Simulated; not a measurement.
# Cs2Gd2Mn2Se6, r2SCAN: a self-consistent calculation at fixed positions

Program: an electronic-structure code (development build), plane waves with its own PAW datasets. The cell matches entry 4327364 of the Crystallography Open Database, at 1.006 times its volume per atom.

## Input

Lengths are in Å, energies in eV and positions fractional. Keys for the starting density, mixing and convergence are left out.

```yaml
crystal:
  lattice:
    - [4.243632, 0.0, 0.0]
    - [2.121816, -7.895629, 0.0]
    - [0.0, 0.0, -11.159383]
  atoms:
    - { symbol: Cs, position: [0.73992, 0.52016, 0.75] }
    - { symbol: Cs, position: [0.26008, 0.47984, 0.25] }
    - { symbol: Gd, position: [0.0, 0.0, 0.0] }
    - { symbol: Gd, position: [0.0, 0.0, 0.5] }
    - { symbol: Mn, position: [0.45994, 0.08012, 0.75] }
    - { symbol: Mn, position: [0.54006, 0.91988, 0.25] }
    - { symbol: Se, position: [0.38003, 0.23994, 0.94435] }
    - { symbol: Se, position: [0.61997, 0.76006, 0.44435] }
    - { symbol: Se, position: [0.61997, 0.76006, 0.05565] }
    - { symbol: Se, position: [0.38003, 0.23994, 0.55565] }
    - { symbol: Se, position: [0.0541, 0.8918, 0.75] }
    - { symbol: Se, position: [0.9459, 0.1082, 0.25] }
kpoints:
  mp_grid: { grid: [5, 3, 2], shift: [0.0, 0.5, 0.0] }
magnetization:
  spin_polarized: false
scf:
  occupations: { method: gaussian, width: 0.0133 }
  lower_state_search: standard
hamiltonian:
  pseudopotentials: { kind: paw }
  xc: r2scan
basis:
  ecutwfc: 500
```

## Result

- Free energy: -70738.0719 eV per cell, -5894.8393 eV per atom (its zero depends on the PAW datasets)
- Energy extrapolated to zero smearing: -70738.0714 eV per cell
- Valence electrons: 180
- k-points at the start of the run: 16
- Spin: not polarised

Electrons near each atom are the smooth valence density's integral over a sphere (radii in Å: Cs 1.40, Gd 1.40, Mn 1.40, Se 1.40). The spheres may overlap, only waves up to 11 Å⁻¹ are summed, and the values aren't ionic charges.

| Atom | Electrons |
|---|---|
| Cs 1 | 6.70 |
| Cs 2 | 6.70 |
| Gd 3 | 15.77 |
| Gd 4 | 15.77 |
| Mn 5 | 14.21 |
| Mn 6 | 14.21 |
| Se 7 | 15.08 |
| Se 8 | 15.08 |
| Se 9 | 15.08 |
| Se 10 | 15.08 |
| Se 11 | 15.09 |
| Se 12 | 15.09 |

Long-wave Fourier components of the smooth valence density, as its integral over the cell times exp(-iG·r), in electrons:

| h k l | d, Å | Re | Im |
|---|---|---|---|
| 0 1 0 | 7.896 | 69.6 | 0.00 |
| 0 1 1 | 6.446 | 13.1 | 0.00 |
| 0 1 -1 | 6.446 | -13.1 | 0.00 |
| 0 0 2 | 5.580 | 6.09 | 0.00 |
| 0 1 2 | 4.557 | -2.16 | 0.00 |
| 0 1 -2 | 4.557 | -2.16 | 0.00 |
| 1 0 0 | 4.098 | -11.4 | 0.00 |
| 1 1 0 | 4.098 | -11.4 | 0.00 |
| 0 2 0 | 3.948 | 1.97 | 0.00 |
| 1 0 1 | 3.847 | 17.1 | 0.00 |
| 1 0 -1 | 3.847 | -17.1 | 0.00 |
| 1 1 1 | 3.847 | -17.1 | 0.00 |
| 1 1 -1 | 3.847 | 17.1 | 0.00 |
| 0 2 1 | 3.722 | -0.40 | 0.00 |

This state isn't known to be the ground state.
